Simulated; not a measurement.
# As2Al, a composed functional: a self-consistent calculation at fixed positions

Program: an electronic-structure code (development build), plane waves with its own PAW datasets. The cell is a known structure type with other elements put in, then strained and with its atoms displaced. It was generated, and needn't be a real material.

## Input

Lengths are in Å, energies in eV and positions fractional. Keys for the starting density, mixing and convergence are left out.

```yaml
crystal:
  lattice:
    - [0.000201, 3.012404, 3.051006]
    - [2.979232, 0.002378, 3.048828]
    - [2.955171, 2.986166, 0.026439]
  atoms:
    - { symbol: As, position: [0.177772, 0.262967, 0.239072] }
    - { symbol: As, position: [0.739459, 0.776858, 0.743195] }
    - { symbol: Al, position: [0.986658, 0.013448, 0.021999] }
kpoints:
  mp_grid: { grid: [5, 5, 5], shift: [0.5, 0.5, 0.5] }
magnetization:
  spin_polarized: false
scf:
  occupations: { method: methfessel_paxton, width: 0.0432 }
  lower_state_search: "off"
hamiltonian:
  pseudopotentials: { kind: paw }
  xc: { exchange: b88, correlation: pbe }
basis:
  ecutwfc: 420
```

## Result

- Free energy: -10272.5581 eV per cell, -3424.1860 eV per atom (its zero depends on the PAW datasets)
- Energy extrapolated to zero smearing: -10272.5580 eV per cell
- Valence electrons: 33
- k-points at the start of the run: 63
- Spin: not polarised

Electrons near each atom are the smooth valence density's integral over a sphere (radii in Å: As 1.40, Al 1.40). The spheres may overlap, only waves up to 11 Å⁻¹ are summed, and the values aren't ionic charges.

| Atom | Electrons |
|---|---|
| As 1 | 14.19 |
| As 2 | 14.16 |
| Al 3 | 2.47 |

Long-wave Fourier components of the smooth valence density, as its integral over the cell times exp(-iG·r), in electrons:

| h k l | d, Å | Re | Im |
|---|---|---|---|
| 1 0 0 | 3.475 | 4.92 | 1.15 |
| 1 1 1 | 3.475 | -4.52 | -1.17 |
| 0 1 0 | 3.472 | 1.79 | -0.20 |
| 0 0 1 | 3.435 | 1.09 | -0.10 |
| 1 1 0 | 3.037 | -19.0 | -2.67 |
| 1 0 1 | 2.998 | -18.2 | -6.17 |
| 0 1 1 | 2.967 | -19.4 | 1.25 |
| 2 1 1 | 2.144 | 12.3 | 5.97 |
| 1 2 1 | 2.131 | 14.4 | 0.95 |
| 0 1 -1 | 2.123 | 14.9 | -2.72 |
| 1 -1 0 | 2.117 | 13.9 | 5.63 |
| 1 0 -1 | 2.114 | 14.5 | 3.01 |
| 1 1 2 | 2.100 | 13.9 | 3.52 |
| 2 2 1 | 1.833 | 5.49 | 1.99 |

This state isn't known to be the ground state.
